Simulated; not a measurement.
# Ru2TbGe2, PBE: a self-consistent calculation at fixed positions

Program: an electronic-structure code (development build), plane waves with its own PAW datasets. The cell is a slab in vacuum. It was generated, and needn't be a real material.

## Input

Lengths are in Å, energies in eV and positions fractional. Keys for the starting density, mixing and convergence are left out.

```yaml
crystal:
  lattice:
    - [4.11981, 0.0, 0.0]
    - [2.004506, -5.302837, 0.0]
    - [0.0, 0.0, 16.063307]
  atoms:
    - { symbol: Ru, position: [0.911184, 0.237374, 0.211191] }
    - { symbol: Ru, position: [0.32408, 0.387202, 0.081902] }
    - { symbol: Tb, position: [0.992942, 0.971721, 0.029537] }
    - { symbol: Ge, position: [0.695577, 0.602283, 0.111565] }
    - { symbol: Ge, position: [0.483512, 0.06812, 0.181348] }
kpoints:
  mp_grid: { grid: [5, 4, 1], shift: [0.0, 0.5, 0.0] }
magnetization:
  spin_polarized: false
scf:
  occupations: { method: fermi_dirac }
  lower_state_search: "off"
hamiltonian:
  pseudopotentials: { kind: paw }
  xc: pbe
basis:
  ecutwfc: 420
```

## Result

- Free energy: -30283.5511 eV per cell, -6056.7102 eV per atom (its zero depends on the PAW datasets)
- Energy extrapolated to zero smearing: -30283.0727 eV per cell
- Valence electrons: 79
- k-points at the start of the run: 10
- Spin: not polarised

Electrons near each atom are the smooth valence density's integral over a sphere (radii in Å: Ru 1.40, Tb 1.40, Ge 1.40). The spheres may overlap, only waves up to 11 Å⁻¹ are summed, and the values aren't ionic charges.

| Atom | Electrons |
|---|---|
| Ru 1 | 15.19 |
| Ru 2 | 15.26 |
| Tb 3 | 16.84 |
| Ge 4 | 13.23 |
| Ge 5 | 13.49 |

Long-wave Fourier components of the smooth valence density, as its integral over the cell times exp(-iG·r), in electrons:

| h k l | d, Å | Re | Im |
|---|---|---|---|
| 0 0 1 | 16.063 | 52.0 | -47.9 |
| 0 0 2 | 8.032 | 4.43 | -49.0 |
| 0 0 3 | 5.354 | -13.3 | -19.2 |
| 0 1 0 | 5.303 | 7.45 | -17.2 |
| 0 1 1 | 5.035 | -12.9 | -7.42 |
| 0 1 -1 | 5.035 | 19.8 | -2.02 |
| 0 1 2 | 4.425 | -9.66 | 16.8 |
| 0 1 -2 | 4.425 | 7.91 | 9.94 |
| 0 0 4 | 4.016 | -0.88 | -2.85 |
| 1 0 0 | 3.854 | 3.66 | 5.44 |
| 1 1 0 | 3.827 | 3.78 | -1.89 |
| 0 1 3 | 3.768 | 14.4 | 23.0 |
| 0 1 -3 | 3.768 | -3.78 | -1.77 |
| 1 0 1 | 3.747 | 10.2 | 3.15 |

This state isn't known to be the ground state.
